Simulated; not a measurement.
# S6Si2, revPBE: a self-consistent calculation at fixed positions

Program: an electronic-structure code (development build), plane waves with its own PAW datasets. The cell is a known structure type with other elements put in, at an estimated volume. It was generated, and needn't be a real material.

## Input

Lengths are in Å, energies in eV and positions fractional. Keys for the starting density, mixing and convergence are left out.

```yaml
crystal:
  lattice:
    - [2.992738, 5.161161, 0.0]
    - [2.992738, -5.161161, 0.0]
    - [2.148191, 0.0, -6.424747]
  atoms:
    - { symbol: S, position: [0.7416, 0.7416, 0.7428] }
    - { symbol: S, position: [0.2584, 0.2584, 0.2572] }
    - { symbol: S, position: [0.42083, 0.10837, 0.7701] }
    - { symbol: S, position: [0.89163, 0.57917, 0.2299] }
    - { symbol: S, position: [0.57917, 0.89163, 0.2299] }
    - { symbol: S, position: [0.10837, 0.42083, 0.7701] }
    - { symbol: Si, position: [0.4523, 0.4523, 0.6622] }
    - { symbol: Si, position: [0.5477, 0.5477, 0.3378] }
kpoints:
  mp_grid: { grid: [4, 4, 3], shift: [0.5, 0.5, 0.5] }
magnetization:
  spin_polarized: false
scf:
  occupations: { method: fermi_dirac }
  lower_state_search: "off"
hamiltonian:
  pseudopotentials: { kind: paw }
  xc: revpbe
basis:
  ecutwfc: 420
```

## Result

- Free energy: -6698.4346 eV per cell, -837.3043 eV per atom (its zero depends on the PAW datasets)
- Energy extrapolated to zero smearing: -6698.2558 eV per cell
- Valence electrons: 44
- k-points at the start of the run: 16
- Spin: not polarised

Electrons near each atom are the smooth valence density's integral over a sphere (radii in Å: S 1.32, Si 1.40). The spheres may overlap, only waves up to 11 Å⁻¹ are summed, and the values aren't ionic charges.

| Atom | Electrons |
|---|---|
| S 1 | 5.25 |
| S 2 | 5.25 |
| S 3 | 5.26 |
| S 4 | 5.26 |
| S 5 | 5.26 |
| S 6 | 5.26 |
| Si 7 | 4.94 |
| Si 8 | 4.94 |

Long-wave Fourier components of the smooth valence density, as its integral over the cell times exp(-iG·r), in electrons:

| h k l | d, Å | Re | Im |
|---|---|---|---|
| 0 0 1 | 6.425 | -1.08 | 0.00 |
| 1 -1 0 | 5.161 | 7.21 | 0.00 |
| 0 1 0 | 4.974 | -6.07 | 0.00 |
| 1 0 0 | 4.974 | -6.07 | 0.00 |
| 0 1 1 | 4.600 | 4.16 | 0.00 |
| 1 0 1 | 4.600 | 4.16 | 0.00 |
| 1 -1 1 | 4.024 | -3.00 | 0.00 |
| 1 -1 -1 | 4.024 | -3.00 | 0.00 |
| 0 1 -1 | 3.491 | -0.07 | 0.00 |
| 1 0 -1 | 3.491 | -0.07 | 0.00 |
| 0 0 2 | 3.212 | -17.9 | 0.00 |
| 0 1 2 | 3.123 | 3.37 | 0.00 |
| 1 0 2 | 3.123 | 3.37 | 0.00 |
| 1 1 1 | 2.967 | -4.23 | 0.00 |

This state isn't known to be the ground state.
